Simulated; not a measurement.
# ReBa2F6Ca, r2SCAN: a self-consistent calculation at fixed positions

Program: an electronic-structure code (development build), plane waves with its own PAW datasets. The cell is a known structure type with other elements put in, then strained and with its atoms displaced. It was generated, and needn't be a real material.

## Input

Lengths are in Å, energies in eV and positions fractional. Keys for the starting density, mixing and convergence are left out.

```yaml
crystal:
  lattice:
    - [-0.007829, 6.084552, 0.006415]
    - [6.081873, -0.007829, 0.002101]
    - [3.035529, 3.033805, -4.324496]
  atoms:
    - { symbol: Re, position: [0.990928, 0.96752, 0.019366] }
    - { symbol: Ba, position: [0.782465, 0.252311, 0.478159] }
    - { symbol: Ba, position: [0.297217, 0.777629, 0.474467] }
    - { symbol: F, position: [0.269116, 0.219785, 0.961417] }
    - { symbol: F, position: [0.173568, 0.696597, 0.061415] }
    - { symbol: F, position: [0.728887, 0.790603, 0.956959] }
    - { symbol: F, position: [0.834604, 0.311083, 0.898616] }
    - { symbol: F, position: [0.239449, 0.299548, 0.481055] }
    - { symbol: F, position: [0.780177, 0.825966, 0.415589] }
    - { symbol: Ca, position: [0.555746, 0.525579, 0.977069] }
kpoints:
  mp_grid: { grid: [4, 4, 4], shift: [0.0, 0.0, 0.5] }
magnetization:
  spin_polarized: false
scf:
  occupations: { method: fermi_dirac }
  lower_state_search: "off"
hamiltonian:
  pseudopotentials: { kind: paw }
  xc: r2scan
basis:
  ecutwfc: 500
```

## Result

- Free energy: -29494.3332 eV per cell, -2949.4333 eV per atom (its zero depends on the PAW datasets)
- Energy extrapolated to zero smearing: -29494.2742 eV per cell
- Valence electrons: 87
- k-points at the start of the run: 32
- Spin: not polarised

Electrons near each atom are the smooth valence density's integral over a sphere (radii in Å: Re 1.40, Ba 1.40, F 0.96, Ca 1.40). The spheres may overlap, only waves up to 11 Å⁻¹ are summed, and the values aren't ionic charges.

| Atom | Electrons |
|---|---|
| Re 1 | 14.45 |
| Ba 2 | 7.40 |
| Ba 3 | 7.39 |
| F 4 | 6.75 |
| F 5 | 6.81 |
| F 6 | 6.84 |
| F 7 | 6.75 |
| F 8 | 6.73 |
| F 9 | 6.94 |
| Ca 10 | 9.09 |

Long-wave Fourier components of the smooth valence density, as its integral over the cell times exp(-iG·r), in electrons:

| h k l | d, Å | Re | Im |
|---|---|---|---|
| 1 0 0 | 4.983 | 10.3 | 3.13 |
| 0 1 0 | 4.978 | 4.35 | 3.16 |
| 0 1 1 | 4.975 | 9.42 | 1.90 |
| 1 0 1 | 4.973 | 3.99 | 0.63 |
| 0 0 1 | 4.329 | 18.3 | -1.33 |
| 1 -1 0 | 4.307 | 18.1 | 3.32 |
| 1 1 1 | 4.296 | 18.7 | -2.35 |
| 1 -1 -1 | 3.055 | 11.3 | -5.44 |
| 1 1 0 | 3.052 | 6.18 | 1.72 |
| 1 -1 1 | 3.052 | 12.1 | -7.60 |
| 1 1 2 | 3.046 | 11.4 | -6.43 |
| 2 0 1 | 3.042 | 10.7 | -6.81 |
| 0 2 1 | 3.041 | 9.81 | -6.55 |
| 1 0 -1 | 2.610 | 7.12 | 3.78 |

This state isn't known to be the ground state.
